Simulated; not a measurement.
# CdO, r2SCANh: a self-consistent calculation at fixed positions

Program: an electronic-structure code (development build), plane waves with its own PAW datasets. The cell is strained, with displaced atoms. It was generated, and needn't be a real material.

## Input

Lengths are in Å, energies in eV and positions fractional. Keys for the starting density, mixing and convergence are left out.

```yaml
crystal:
  lattice:
    - [-0.007581, 2.428799, 2.386292]
    - [2.387356, 0.032492, 2.346219]
    - [2.424901, 2.42627, -0.005052]
  atoms:
    - { symbol: Cd, position: [0.992243, 0.978949, 0.029889] }
    - { symbol: O, position: [0.536259, 0.488089, 0.501607] }
kpoints:
  mp_grid: { grid: [4, 5, 4], shift: [0, 0, 0] }
magnetization:
  spin_polarized: false
scf:
  occupations: { method: fermi_dirac }
hamiltonian:
  pseudopotentials: { kind: paw }
  xc: r2scanh
basis:
  ecutwfc: 500
```

## Result

The hybrid ran on the mesh above. Its free energy and density were then corrected to a 6×7×6 mesh, by adding the change that an r2SCAN run showed between the two meshes.

- Free energy: -8836.2673 eV per cell, -4418.1336 eV per atom (its zero depends on the PAW datasets)
- Valence electrons: 26
- k-points at the start of the run: 42
- Spin: not polarised

Electrons near each atom are the smooth valence density's integral over a sphere (radii in Å: Cd 1.40, O 0.95). The spheres may overlap, only waves up to 11 Å⁻¹ are summed, and the values aren't ionic charges.

| Atom | Electrons |
|---|---|
| Cd 1 | 18.61 |
| O 2 | 5.62 |

Long-wave Fourier components of the smooth valence density, as the integral over the cell of the density times exp(-iG·r), in electrons:

| h k l | d, Å | Re | Im |
|---|---|---|---|
| 1 0 0 | 2.787 | 8.59 | 1.60 |
| 0 0 1 | 2.782 | 8.26 | -2.34 |
| 1 1 1 | 2.774 | 8.53 | 0.61 |
| 0 1 0 | 2.725 | 8.27 | 1.35 |
| 1 0 1 | 2.411 | 15.0 | -2.47 |
| 0 1 1 | 2.409 | 15.1 | -0.39 |
| 1 1 0 | 2.368 | 14.7 | 1.46 |
| 1 1 2 | 1.715 | 9.67 | -1.85 |
| 1 0 -1 | 1.705 | 9.50 | 1.26 |
| 2 1 1 | 1.702 | 9.55 | -0.55 |
| 1 -1 0 | 1.694 | 9.50 | -1.29 |
| 0 1 -1 | 1.677 | 9.10 | 2.48 |
| 1 2 1 | 1.673 | 9.38 | 0.71 |
| 0 1 2 | 1.462 | 3.83 | -1.44 |

This state isn't known to be the ground state.
